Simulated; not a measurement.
# K2H8Yb2, r2SCAN: a self-consistent calculation at fixed positions

Program: an electronic-structure code (development build), plane waves with its own PAW datasets. The cell is a known structure type with other elements put in, at an estimated volume. It was generated, and needn't be a real material.

## Input

Lengths are in Å, energies in eV and positions fractional. Keys for the starting density, mixing and convergence are left out.

```yaml
crystal:
  lattice:
    - [0.0, 5.682678, 0.0]
    - [5.682678, 0.0, 0.0]
    - [2.841339, 2.841339, -6.610473]
  atoms:
    - { symbol: K, position: [0.375, 0.125, 0.75] }
    - { symbol: K, position: [0.625, 0.875, 0.25] }
    - { symbol: H, position: [0.8952, 0.7999, 0.9182] }
    - { symbol: H, position: [0.2999, 0.1866, 0.4182] }
    - { symbol: H, position: [0.6866, 0.2819, 0.9182] }
    - { symbol: H, position: [0.7819, 0.3952, 0.4182] }
    - { symbol: H, position: [0.1048, 0.2001, 0.0818] }
    - { symbol: H, position: [0.7001, 0.8134, 0.5818] }
    - { symbol: H, position: [0.3134, 0.7181, 0.0818] }
    - { symbol: H, position: [0.2181, 0.6048, 0.5818] }
    - { symbol: Yb, position: [0.875, 0.625, 0.75] }
    - { symbol: Yb, position: [0.125, 0.375, 0.25] }
kpoints:
  mp_grid: { grid: [4, 4, 3], shift: [0.0, 0.0, 0.0] }
magnetization:
  spin_polarized: false
scf:
  occupations: { method: fermi_dirac, width: 0.0139 }
  lower_state_search: standard
hamiltonian:
  pseudopotentials: { kind: paw }
  xc: r2scan
basis:
  ecutwfc: 500
```

## Result

- Free energy: -30823.4395 eV per cell, -2568.6200 eV per atom (its zero depends on the PAW datasets)
- Energy extrapolated to zero smearing: -30823.4346 eV per cell
- Valence electrons: 74
- k-points at the start of the run: 26
- Spin: not polarised

Electrons near each atom are the smooth valence density's integral over a sphere (radii in Å: K 1.40, H 0.66, Yb 1.40). The spheres may overlap, only waves up to 11 Å⁻¹ are summed, and the values aren't ionic charges.

| Atom | Electrons |
|---|---|
| K 1 | 7.82 |
| K 2 | 7.82 |
| H 3 | 0.67 |
| H 4 | 0.67 |
| H 5 | 0.67 |
| H 6 | 0.67 |
| H 7 | 0.67 |
| H 8 | 0.67 |
| H 9 | 0.67 |
| H 10 | 0.67 |
| Yb 11 | 22.06 |
| Yb 12 | 22.06 |

Long-wave Fourier components of the smooth valence density, as its integral over the cell times exp(-iG·r), in electrons:

| h k l | d, Å | Re | Im |
|---|---|---|---|
| 0 1 0 | 5.221 | -19.4 | 0.00 |
| 0 1 1 | 5.221 | -19.4 | 0.00 |
| 1 0 0 | 5.221 | 19.4 | 0.00 |
| 1 0 1 | 5.221 | -19.4 | 0.00 |
| 0 1 2 | 3.482 | 19.2 | 0.00 |
| 0 1 -1 | 3.482 | 19.2 | 0.00 |
| 1 0 2 | 3.482 | -19.2 | 0.00 |
| 1 0 -1 | 3.482 | 19.2 | 0.00 |
| 1 1 0 | 3.434 | -46.3 | 0.00 |
| 1 1 2 | 3.434 | 46.3 | 0.00 |
| 1 -1 1 | 3.434 | 46.3 | 0.00 |
| 1 -1 -1 | 3.434 | -46.3 | 0.00 |
| 0 0 2 | 3.305 | -41.7 | 0.00 |
| 0 2 1 | 2.841 | 39.0 | 0.00 |

This state isn't known to be the ground state.
